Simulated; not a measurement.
# Mn4Ge4Y4, PBE: a self-consistent calculation at fixed positions

Program: an electronic-structure code (development build), plane waves with its own PAW datasets. The cell is strained, with displaced atoms. It was generated, and needn't be a real material.

## Input

Lengths are in Å, energies in eV and positions fractional. Keys for the starting density, mixing and convergence are left out.

```yaml
crystal:
  lattice:
    - [6.949388, 0.067449, 0.080493]
    - [0.039332, 4.182187, 0.034643]
    - [0.093374, 0.068916, 8.142243]
  atoms:
    - { symbol: Mn, position: [0.097745, 0.261971, 0.045548] }
    - { symbol: Mn, position: [0.376499, 0.712492, 0.586476] }
    - { symbol: Mn, position: [0.644787, 0.239383, 0.45203] }
    - { symbol: Mn, position: [0.870317, 0.759369, 0.942111] }
    - { symbol: Ge, position: [0.255417, 0.283836, 0.340982] }
    - { symbol: Ge, position: [0.253852, 0.765925, 0.867249] }
    - { symbol: Ge, position: [0.746318, 0.278728, 0.160145] }
    - { symbol: Ge, position: [0.73842, 0.711372, 0.634052] }
    - { symbol: "Y", position: [0.04191, 0.251293, 0.682616] }
    - { symbol: "Y", position: [0.458974, 0.778071, 0.217131] }
    - { symbol: "Y", position: [0.528575, 0.252979, 0.816887] }
    - { symbol: "Y", position: [0.992014, 0.735761, 0.310871] }
kpoints:
  mp_grid: { grid: [3, 4, 3], shift: [0.5, 0.0, 0.0] }
magnetization:
  spin_polarized: false
scf:
  occupations: { method: fermi_dirac }
  lower_state_search: "off"
hamiltonian:
  pseudopotentials: { kind: paw }
  xc: pbe
basis:
  ecutwfc: 420
```

## Result

- Free energy: -48171.4497 eV per cell, -4014.2875 eV per atom (its zero depends on the PAW datasets)
- Energy extrapolated to zero smearing: -48171.1312 eV per cell
- Valence electrons: 160
- k-points at the start of the run: 19
- Spin: not polarised

Electrons near each atom are the smooth valence density's integral over a sphere (radii in Å: Mn 1.40, Ge 1.40, Y 1.40). The spheres may overlap, only waves up to 11 Å⁻¹ are summed, and the values aren't ionic charges.

| Atom | Electrons |
|---|---|
| Mn 1 | 14.36 |
| Mn 2 | 14.39 |
| Mn 3 | 14.36 |
| Mn 4 | 14.23 |
| Ge 5 | 13.20 |
| Ge 6 | 13.15 |
| Ge 7 | 13.10 |
| Ge 8 | 13.14 |
| Y 9 | 8.92 |
| Y 10 | 9.00 |
| Y 11 | 8.96 |
| Y 12 | 8.98 |

Long-wave Fourier components of the smooth valence density, as the integral over the cell of the density times exp(-iG·r), in electrons:

| h k l | d, Å | Re | Im |
|---|---|---|---|
| 0 0 1 | 8.140 | -0.50 | 0.74 |
| 1 0 0 | 6.947 | 0.56 | 0.63 |
| 1 0 1 | 5.345 | 24.9 | -5.24 |
| 1 0 -1 | 5.226 | 22.4 | -0.05 |
| 0 1 0 | 4.181 | -7.92 | -0.42 |
| 0 0 2 | 4.070 | 2.08 | -0.22 |
| 0 1 1 | 3.744 | -21.8 | 0.85 |
| 0 1 -1 | 3.695 | 30.8 | -0.19 |
| 1 1 0 | 3.613 | 2.95 | -2.62 |
| 1 -1 0 | 3.553 | -3.11 | 2.35 |
| 1 0 2 | 3.547 | 21.8 | 7.18 |
| 1 0 -2 | 3.477 | -10.3 | 4.11 |
| 2 0 0 | 3.474 | -18.7 | -1.36 |
| 1 1 1 | 3.334 | -0.47 | -0.63 |

This state isn't known to be the ground state. Spin polarisation was switched off, and a magnetic state may lie much lower.
